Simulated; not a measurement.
# Si4Ir4Ca3, r2SCAN: a self-consistent calculation at fixed positions

Program: an electronic-structure code (development build), plane waves with its own PAW datasets. The cell is a slab in vacuum. It was generated, and needn't be a real material.

## Input

Lengths are in Å, energies in eV and positions fractional. Keys for the starting density, mixing and convergence are left out.

```yaml
crystal:
  lattice:
    - [10.414628, 0.0, 0.0]
    - [-0.301025, -6.494918, 0.0]
    - [0.0, 0.0, 19.24097867]
  atoms:
    - { symbol: Si, position: [0.573786, 0.61308, 0.44176547] }
    - { symbol: Si, position: [0.874585, 0.937791, 0.46647759] }
    - { symbol: Si, position: [0.252565, 0.888286, 0.46786112] }
    - { symbol: Si, position: [0.568687, 0.078627, 0.55745903] }
    - { symbol: Ir, position: [0.048643, 0.156797, 0.48937362] }
    - { symbol: Ir, position: [0.699836, 0.768778, 0.51780859] }
    - { symbol: Ir, position: [0.417641, 0.839522, 0.51674614] }
    - { symbol: Ir, position: [0.568906, 0.474091, 0.55823453] }
    - { symbol: Ca, position: [0.314368, 0.379558, 0.48933522] }
    - { symbol: Ca, position: [0.05812, 0.737245, 0.55222891] }
    - { symbol: Ca, position: [0.840498, 0.366007, 0.474894] }
kpoints:
  mp_grid: { grid: [2, 3, 1], shift: [0.5, 0.0, 0.0] }
magnetization:
  spin_polarized: false
scf:
  occupations: { method: fermi_dirac }
  lower_state_search: "off"
hamiltonian:
  pseudopotentials: { kind: paw }
  xc: r2scan
efield:
  axis: 3
  dipole_correction: true
  amplitude: 0.268
basis:
  ecutwfc: 500
```

## Result

- Free energy: -55810.1071 eV per cell, -5073.6461 eV per atom (its zero depends on the PAW datasets)
- Energy extrapolated to zero smearing: -55809.9587 eV per cell
- Valence electrons: 114
- k-points at the start of the run: 3
- Spin: not polarised

Electrons near each atom are the smooth valence density's integral over a sphere (radii in Å: Si 1.40, Ir 1.40, Ca 1.40). The spheres may overlap, only waves up to 11 Å⁻¹ are summed, and the values aren't ionic charges.

| Atom | Electrons |
|---|---|
| Si 1 | 3.58 |
| Si 2 | 3.54 |
| Si 3 | 3.94 |
| Si 4 | 3.24 |
| Ir 5 | 15.94 |
| Ir 6 | 16.26 |
| Ir 7 | 16.26 |
| Ir 8 | 15.97 |
| Ca 9 | 8.34 |
| Ca 10 | 8.39 |
| Ca 11 | 8.48 |

Long-wave Fourier components of the smooth valence density, as its integral over the cell times exp(-iG·r), in electrons:

| h k l | d, Å | Re | Im |
|---|---|---|---|
| 0 0 1 | 19.241 | -109 | 7.72 |
| 1 0 0 | 10.403 | -12.5 | 7.38 |
| 0 0 2 | 9.620 | 96.4 | -14.0 |
| 1 0 1 | 9.151 | 9.21 | -13.3 |
| 1 0 -1 | 9.151 | 13.4 | -0.01 |
| 1 0 2 | 7.063 | -4.38 | 17.0 |
| 1 0 -2 | 7.063 | -12.1 | -7.45 |
| 0 1 0 | 6.495 | -3.24 | 12.6 |
| 0 0 3 | 6.414 | -78.5 | 17.9 |
| 0 1 1 | 6.154 | -2.49 | -15.1 |
| 0 1 -1 | 6.154 | 7.34 | -8.91 |
| 1 -1 0 | 5.628 | 20.5 | 8.33 |
| 1 0 3 | 5.460 | -0.67 | -18.2 |
| 1 0 -3 | 5.460 | 9.11 | 13.7 |

This state isn't known to be the ground state.
